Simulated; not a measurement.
# Ge2Nb6, a composed functional: a self-consistent calculation at fixed positions

Program: an electronic-structure code (development build), plane waves with its own PAW datasets. The cell is a known structure type with other elements put in, at an estimated volume. It was generated, and needn't be a real material.

## Input

Lengths are in Å, energies in eV and positions fractional. Keys for the starting density, mixing and convergence are left out.

```yaml
crystal:
  lattice:
    - [5.66684588, 0.0, 0.0]
    - [-2.83342294, 4.90763355, 0.0]
    - [0.0, 0.0, 4.5332777]
  atoms:
    - { symbol: Ge, position: [0.3333, 0.6667, 0.25] }
    - { symbol: Ge, position: [0.6666, 0.3333, 0.75] }
    - { symbol: Nb, position: [0.833, 0.666, 0.25] }
    - { symbol: Nb, position: [0.167, 0.833, 0.75] }
    - { symbol: Nb, position: [0.334, 0.167, 0.25] }
    - { symbol: Nb, position: [0.167, 0.334, 0.75] }
    - { symbol: Nb, position: [0.833, 0.167, 0.25] }
    - { symbol: Nb, position: [0.666, 0.833, 0.75] }
kpoints:
  mp_grid: { grid: [4, 4, 4], shift: [0.0, 0.0, 0.0] }
magnetization:
  spin_polarized: false
scf:
  occupations: { method: fermi_dirac }
  lower_state_search: "off"
hamiltonian:
  pseudopotentials: { kind: paw }
  xc: { exchange: rpbe, correlation: lda }
basis:
  ecutwfc: 420
```

## Result

- Free energy: -36298.9020 eV per cell, -4537.3628 eV per atom (its zero depends on the PAW datasets)
- Energy extrapolated to zero smearing: -36298.7707 eV per cell
- Valence electrons: 106
- k-points at the start of the run: 21
- Spin: not polarised

Electrons near each atom are the smooth valence density's integral over a sphere (radii in Å: Ge 1.40, Nb 1.40). The spheres may overlap, only waves up to 11 Å⁻¹ are summed, and the values aren't ionic charges.

| Atom | Electrons |
|---|---|
| Ge 1 | 13.42 |
| Ge 2 | 13.42 |
| Nb 3 | 11.73 |
| Nb 4 | 11.73 |
| Nb 5 | 11.73 |
| Nb 6 | 11.73 |
| Nb 7 | 11.73 |
| Nb 8 | 11.73 |

Long-wave Fourier components of the smooth valence density, as the integral over the cell of the density times exp(-iG·r), in electrons:

| h k l | d, Å | Re | Im |
|---|---|---|---|
| 0 1 0 | 4.908 | -1.97 | 0.00 |
| 1 0 0 | 4.908 | -1.98 | 0.00 |
| 1 -1 0 | 4.908 | -1.98 | 0.00 |
| 0 1 1 | 3.330 | 4.50 | 0.00 |
| 0 1 -1 | 3.330 | -4.50 | 0.00 |
| 1 0 1 | 3.330 | -4.50 | -0.01 |
| 1 0 -1 | 3.330 | 4.50 | 0.01 |
| 1 -1 1 | 3.330 | 4.50 | 0.01 |
| 1 -1 -1 | 3.330 | -4.50 | -0.01 |
| 1 1 0 | 2.833 | 6.04 | 0.01 |
| 1 -2 0 | 2.833 | 6.04 | 0.01 |
| 2 -1 0 | 2.833 | 6.04 | 0.01 |
| 0 2 0 | 2.454 | -24.6 | 0.00 |
| 2 0 0 | 2.454 | -24.6 | -0.01 |

This state isn't known to be the ground state.
